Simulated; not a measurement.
# CsIO3, PBE: a self-consistent calculation at fixed positions

Program: an electronic-structure code (development build), plane waves with its own PAW datasets. The cell is a slab in vacuum. It was generated, and needn't be a real material.

## Input

Lengths are in Å, energies in eV and positions fractional. Keys for the starting density, mixing and convergence are left out.

```yaml
crystal:
  lattice:
    - [4.785193, 0.0, 0.0]
    - [0.130337, -4.638474, 0.0]
    - [0.0, 0.0, 19.09285948]
  atoms:
    - { symbol: Cs, position: [0.358894, 0.322262, 0.60252803] }
    - { symbol: I, position: [0.806489, 0.800957, 0.49664815] }
    - { symbol: O, position: [0.430121, 0.785072, 0.49726015] }
    - { symbol: O, position: [0.858933, 0.734863, 0.39747197] }
    - { symbol: O, position: [0.844541, 0.406578, 0.50357286] }
kpoints:
  mp_grid: { grid: [4, 4, 1], shift: [0.0, 0.5, 0.0] }
magnetization:
  spin_polarized: false
scf:
  occupations: { method: fermi_dirac }
hamiltonian:
  pseudopotentials: { kind: paw }
  xc: pbe
basis:
  ecutwfc: 420
```

## Result

- Free energy: -14880.1000 eV per cell, -2976.0200 eV per atom (its zero depends on the PAW datasets)
- Energy extrapolated to zero smearing: -14880.0952 eV per cell
- Valence electrons: 44
- k-points at the start of the run: 8
- Spin: not polarised

Electrons near each atom are the smooth valence density's integral over a sphere (radii in Å: Cs 1.40, I 1.40, O 0.95). The spheres may overlap, only waves up to 11 Å⁻¹ are summed, and the values aren't ionic charges.

| Atom | Electrons |
|---|---|
| Cs 1 | 6.69 |
| I 2 | 15.84 |
| O 3 | 5.70 |
| O 4 | 5.46 |
| O 5 | 5.68 |

Long-wave Fourier components of the smooth valence density, as its integral over the cell times exp(-iG·r), in electrons:

| h k l | d, Å | Re | Im |
|---|---|---|---|
| 0 0 1 | 19.093 | -40.4 | 0.98 |
| 0 0 2 | 9.546 | 31.5 | -1.07 |
| 0 0 3 | 6.364 | -21.5 | 0.23 |
| 1 0 0 | 4.783 | 2.57 | 14.3 |
| 0 0 4 | 4.773 | 14.5 | 0.69 |
| 1 0 1 | 4.640 | 2.52 | -18.3 |
| 1 0 -1 | 4.640 | -7.72 | -10.2 |
| 0 1 0 | 4.638 | -2.18 | 14.9 |
| 0 1 1 | 4.507 | 8.06 | -16.1 |
| 0 1 -1 | 4.507 | -4.90 | -13.4 |
| 1 0 2 | 4.277 | -5.23 | 20.0 |
| 1 0 -2 | 4.277 | 10.4 | 7.72 |
| 0 1 2 | 4.172 | -10.1 | 16.1 |
| 0 1 -2 | 4.172 | 9.88 | 12.1 |

This state isn't known to be the ground state.
